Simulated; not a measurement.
# Li2Cs4P2O8, PBE: a self-consistent calculation at fixed positions

Program: an electronic-structure code (development build), plane waves with its own PAW datasets. The cell is a known structure type with other elements put in, then strained and with its atoms displaced. It was generated, and needn't be a real material.

## Input

Lengths are in Å, energies in eV and positions fractional. Keys for the starting density, mixing and convergence are left out.

```yaml
crystal:
  lattice:
    - [6.124158, 0.002138, -0.012744]
    - [3.059922, -5.594763, 0.08886]
    - [0.017548, 0.12994, -8.23114]
  atoms:
    - { symbol: Li, position: [0.697076, 0.592911, 0.984294] }
    - { symbol: Li, position: [0.297004, 0.423906, 0.486499] }
    - { symbol: Cs, position: [0.116968, 0.773998, 0.22349] }
    - { symbol: Cs, position: [0.888004, 0.22691, 0.707827] }
    - { symbol: Cs, position: [0.419959, 0.14553, 0.04595] }
    - { symbol: Cs, position: [0.557193, 0.882542, 0.579135] }
    - { symbol: P, position: [0.190148, 0.6309, 0.763263] }
    - { symbol: P, position: [0.855065, 0.362245, 0.237395] }
    - { symbol: O, position: [0.108303, 0.742788, 0.599828] }
    - { symbol: O, position: [0.895205, 0.274854, 0.08593] }
    - { symbol: O, position: [0.328486, 0.313064, 0.739892] }
    - { symbol: O, position: [0.666452, 0.654554, 0.190631] }
    - { symbol: O, position: [0.338641, 0.723889, 0.875518] }
    - { symbol: O, position: [0.602727, 0.338919, 0.354168] }
    - { symbol: O, position: [0.957372, 0.680011, 0.855085] }
    - { symbol: O, position: [0.07567, 0.304921, 0.340321] }
kpoints:
  mp_grid: { grid: [4, 3, 3], shift: [0.0, 0.0, 0.5] }
magnetization:
  spin_polarized: false
scf:
  occupations: { method: fermi_dirac }
  lower_state_search: "off"
hamiltonian:
  pseudopotentials: { kind: paw }
  xc: pbe
basis:
  ecutwfc: 420
```

## Result

- Free energy: -29153.8660 eV per cell, -1822.1166 eV per atom (its zero depends on the PAW datasets)
- Energy extrapolated to zero smearing: -29153.8660 eV per cell
- Valence electrons: 100
- k-points at the start of the run: 19
- Spin: not polarised

Electrons near each atom are the smooth valence density's integral over a sphere (radii in Å: Li 1.40, Cs 1.40, P 1.39, O 0.95). The spheres may overlap, only waves up to 11 Å⁻¹ are summed, and the values aren't ionic charges.

| Atom | Electrons |
|---|---|
| Li 1 | 3.80 |
| Li 2 | 3.17 |
| Cs 3 | 6.72 |
| Cs 4 | 6.72 |
| Cs 5 | 6.73 |
| Cs 6 | 6.72 |
| P 7 | 9.02 |
| P 8 | 9.51 |
| O 9 | 5.92 |
| O 10 | 6.16 |
| O 11 | 5.68 |
| O 12 | 5.77 |
| O 13 | 5.79 |
| O 14 | 5.59 |
| O 15 | 5.91 |
| O 16 | 5.90 |

Long-wave Fourier components of the smooth valence density, as its integral over the cell times exp(-iG·r), in electrons:

| h k l | d, Å | Re | Im |
|---|---|---|---|
| 0 0 1 | 8.228 | 3.66 | 1.23 |
| 0 1 0 | 5.594 | -13.2 | -0.50 |
| 1 0 0 | 5.373 | 6.04 | -4.00 |
| 1 1 0 | 5.370 | 1.84 | -0.94 |
| 0 1 -1 | 4.698 | 7.97 | -0.68 |
| 0 1 1 | 4.557 | -10.8 | 5.98 |
| 1 0 1 | 4.540 | 12.0 | 3.26 |
| 1 1 -1 | 4.522 | 12.5 | -5.70 |
| 1 1 1 | 4.473 | -15.2 | -8.16 |
| 1 0 -1 | 4.459 | -11.2 | 3.04 |
| 0 0 2 | 4.114 | -12.8 | -3.58 |
| 0 1 -2 | 3.367 | 5.99 | 9.88 |
| 1 0 2 | 3.297 | -2.10 | 0.27 |
| 1 1 -2 | 3.285 | 0.64 | -2.59 |

This state isn't known to be the ground state.
